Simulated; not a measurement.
# Ga12Y2, r2SCAN: a self-consistent calculation at fixed positions

Program: an electronic-structure code (development build), plane waves with its own PAW datasets. The cell is strained, with displaced atoms. It was generated, and needn't be a real material.

## Input

Lengths are in Å, energies in eV and positions fractional. Keys for the starting density, mixing and convergence are left out.

```yaml
crystal:
  lattice:
    - [6.250109, -0.050431, -0.094207]
    - [-0.050431, 5.845102, -0.0356]
    - [-0.119584, -0.04519, 7.578415]
  atoms:
    - { symbol: Ga, position: [0.964812, 0.992754, 0.153999] }
    - { symbol: Ga, position: [0.958527, 0.995435, 0.825891] }
    - { symbol: Ga, position: [0.540022, 0.476374, 0.866149] }
    - { symbol: Ga, position: [0.525481, 0.438287, 0.149896] }
    - { symbol: Ga, position: [0.684165, 0.173722, 0.371108] }
    - { symbol: Ga, position: [0.844762, 0.673298, 0.335085] }
    - { symbol: Ga, position: [0.307011, 0.810654, 0.352815] }
    - { symbol: Ga, position: [0.188081, 0.26789, 0.348937] }
    - { symbol: Ga, position: [0.669765, 0.825036, 0.635992] }
    - { symbol: Ga, position: [0.811064, 0.327155, 0.636486] }
    - { symbol: Ga, position: [0.33852, 0.233541, 0.659926] }
    - { symbol: Ga, position: [0.175888, 0.702443, 0.631776] }
    - { symbol: "Y", position: [0.023576, 0.481557, 0.018163] }
    - { symbol: "Y", position: [0.493503, 0.00028, 0.984829] }
kpoints:
  mp_grid: { grid: [3, 3, 3], shift: [0.0, 0.0, 0.5] }
magnetization:
  spin_polarized: false
scf:
  occupations: { method: gaussian, width: 0.2265 }
  lower_state_search: "off"
hamiltonian:
  pseudopotentials: { kind: paw }
  xc: r2scan
basis:
  ecutwfc: 500
```

## Result

- Free energy: -53205.5337 eV per cell, -3800.3953 eV per atom (its zero depends on the PAW datasets)
- Energy extrapolated to zero smearing: -53205.5082 eV per cell
- Valence electrons: 178
- k-points at the start of the run: 14
- Spin: not polarised

Electrons near each atom are the smooth valence density's integral over a sphere (radii in Å: Ga 1.40, Y 1.40). The spheres may overlap, only waves up to 11 Å⁻¹ are summed, and the values aren't ionic charges.

| Atom | Electrons |
|---|---|
| Ga 1 | 12.27 |
| Ga 2 | 12.20 |
| Ga 3 | 12.41 |
| Ga 4 | 12.37 |
| Ga 5 | 12.14 |
| Ga 6 | 12.02 |
| Ga 7 | 11.98 |
| Ga 8 | 12.03 |
| Ga 9 | 12.01 |
| Ga 10 | 12.13 |
| Ga 11 | 12.03 |
| Ga 12 | 11.95 |
| Y 13 | 8.80 |
| Y 14 | 8.82 |

Long-wave Fourier components of the smooth valence density, as its integral over the cell times exp(-iG·r), in electrons:

| h k l | d, Å | Re | Im |
|---|---|---|---|
| 0 0 1 | 7.575 | -12.9 | -1.43 |
| 1 0 0 | 6.247 | -0.26 | 8.05 |
| 0 1 0 | 5.844 | 1.65 | -7.42 |
| 1 0 -1 | 4.895 | 0.21 | 8.16 |
| 1 0 1 | 4.748 | -4.76 | -1.43 |
| 0 1 -1 | 4.655 | -2.80 | -2.79 |
| 0 1 1 | 4.600 | -2.94 | -3.94 |
| 1 -1 0 | 4.304 | 12.1 | -8.19 |
| 1 1 0 | 4.232 | 15.1 | 10.1 |
| 0 0 2 | 3.788 | -20.6 | -2.03 |
| 1 -1 -1 | 3.762 | 23.9 | -1.99 |
| 1 1 -1 | 3.743 | 15.4 | 0.08 |
| 1 -1 1 | 3.723 | 15.4 | -0.53 |
| 1 1 1 | 3.648 | 12.4 | 2.56 |

This state isn't known to be the ground state.
